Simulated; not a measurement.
# NiF6Pd, PBE: a self-consistent calculation at fixed positions

Program: an electronic-structure code (development build), plane waves with its own PAW datasets. The cell is a known structure type with other elements put in, at an estimated volume. It was generated, and needn't be a real material.

## Input

Lengths are in Å, energies in eV and positions fractional. Keys for the starting density, mixing and convergence are left out.

```yaml
crystal:
  lattice:
    - [4.977691, 0.0, 0.0]
    - [-2.488846, 4.310812, 0.0]
    - [-2.488846, 1.436937, 4.604112]
  atoms:
    - { symbol: Ni, position: [0.5, 0.5, 0.5] }
    - { symbol: F, position: [0.242, 0.118, 0.751] }
    - { symbol: F, position: [0.882, 0.373, 0.751] }
    - { symbol: F, position: [0.627, 0.758, 0.751] }
    - { symbol: F, position: [0.758, 0.882, 0.249] }
    - { symbol: F, position: [0.118, 0.627, 0.249] }
    - { symbol: F, position: [0.373, 0.242, 0.249] }
    - { symbol: Pd, position: [0.0, 0.0, 0.0] }
kpoints:
  mp_grid: { grid: [5, 5, 4], shift: [0.0, 0.0, 0.0] }
magnetization:
  spin_polarized: false
scf:
  occupations: { method: fermi_dirac }
  lower_state_search: "off"
hamiltonian:
  pseudopotentials: { kind: paw }
  xc: pbe
basis:
  ecutwfc: 420
```

## Result

- Free energy: -17657.0998 eV per cell, -2207.1375 eV per atom (its zero depends on the PAW datasets)
- Energy extrapolated to zero smearing: -17656.9902 eV per cell
- Valence electrons: 78
- k-points at the start of the run: 51
- Spin: not polarised

Electrons near each atom are the smooth valence density's integral over a sphere (radii in Å: Ni 1.38, F 0.96, Pd 1.40). The spheres may overlap, only waves up to 11 Å⁻¹ are summed, and the values aren't ionic charges.

| Atom | Electrons |
|---|---|
| Ni 1 | 17.72 |
| F 2 | 6.70 |
| F 3 | 6.70 |
| F 4 | 6.70 |
| F 5 | 6.70 |
| F 6 | 6.70 |
| F 7 | 6.70 |
| Pd 8 | 18.09 |

Long-wave Fourier components of the smooth valence density, as its integral over the cell times exp(-iG·r), in electrons:

| h k l | d, Å | Re | Im |
|---|---|---|---|
| 0 0 1 | 4.604 | -0.87 | 0.00 |
| 0 1 0 | 4.115 | -0.21 | 0.00 |
| 1 0 0 | 4.115 | -0.21 | 0.00 |
| 1 -1 -1 | 4.115 | -0.21 | 0.00 |
| 1 -1 0 | 3.657 | 31.9 | 0.00 |
| 1 0 -1 | 3.657 | 31.9 | 0.00 |
| 0 1 1 | 3.657 | 31.9 | 0.00 |
| 0 1 -1 | 2.695 | 19.0 | 0.00 |
| 1 0 1 | 2.695 | 19.0 | 0.00 |
| 1 -1 -2 | 2.695 | 19.0 | 0.00 |
| 2 -1 -1 | 2.489 | 8.15 | 0.00 |
| 1 -2 -1 | 2.489 | 8.15 | 0.00 |
| 1 1 0 | 2.489 | 8.15 | 0.00 |
| 1 0 -2 | 2.326 | -3.47 | 0.00 |

This state isn't known to be the ground state.
